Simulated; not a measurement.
# SrPdSn3, PBE: a self-consistent calculation at fixed positions

Program: an electronic-structure code (development build), plane waves with its own PAW datasets. The cell is strained, with displaced atoms. It was generated, and needn't be a real material.

## Input

Lengths are in Å, energies in eV and positions fractional. Keys for the starting density, mixing and convergence are left out.

```yaml
crystal:
  lattice:
    - [-0.000141, 4.769084, 0.002598]
    - [4.759655, -0.000141, 0.00237]
    - [2.376978, 2.381426, -5.588345]
  atoms:
    - { symbol: Sr, position: [0.053905, 0.038995, 0.941947] }
    - { symbol: Pd, position: [0.641324, 0.610607, 0.728484] }
    - { symbol: Sn, position: [0.754459, 0.231031, 0.515041] }
    - { symbol: Sn, position: [0.287223, 0.82321, 0.477082] }
    - { symbol: Sn, position: [0.368225, 0.355222, 0.191614] }
kpoints:
  mp_grid: { grid: [4, 4, 3], shift: [0.5, 0.5, 0.0] }
magnetization:
  spin_polarized: false
scf:
  occupations: { method: fermi_dirac }
  lower_state_search: "off"
hamiltonian:
  pseudopotentials: { kind: paw }
  xc: pbe
basis:
  ecutwfc: 420
```

## Result

- Free energy: -28591.0561 eV per cell, -5718.2112 eV per atom (its zero depends on the PAW datasets)
- Energy extrapolated to zero smearing: -28591.0162 eV per cell
- Valence electrons: 70
- k-points at the start of the run: 24
- Spin: not polarised

Electrons near each atom are the smooth valence density's integral over a sphere (radii in Å: Sr 1.40, Pd 1.40, Sn 1.40). The spheres may overlap, only waves up to 11 Å⁻¹ are summed, and the values aren't ionic charges.

| Atom | Electrons |
|---|---|
| Sr 1 | 8.03 |
| Pd 2 | 17.41 |
| Sn 3 | 12.36 |
| Sn 4 | 12.44 |
| Sn 5 | 12.50 |

Long-wave Fourier components of the smooth valence density, as its integral over the cell times exp(-iG·r), in electrons:

| h k l | d, Å | Re | Im |
|---|---|---|---|
| 0 0 1 | 5.591 | -14.0 | 6.92 |
| 1 0 0 | 4.388 | -12.4 | 1.63 |
| 1 0 1 | 4.385 | -13.6 | -6.56 |
| 0 1 0 | 4.381 | -5.47 | -1.59 |
| 0 1 1 | 4.378 | -14.9 | -8.02 |
| 1 -1 0 | 3.369 | 8.92 | -4.37 |
| 1 1 1 | 3.369 | 8.71 | 9.73 |
| 1 0 -1 | 2.938 | 20.2 | -4.66 |
| 0 1 -1 | 2.936 | 10.0 | -0.47 |
| 1 0 2 | 2.935 | 15.7 | 2.93 |
| 0 1 2 | 2.933 | 14.6 | 5.30 |
| 1 1 0 | 2.887 | 16.1 | -10.3 |
| 1 -1 -1 | 2.886 | 19.4 | -5.26 |
| 1 -1 1 | 2.885 | 22.0 | 5.87 |

This state isn't known to be the ground state.
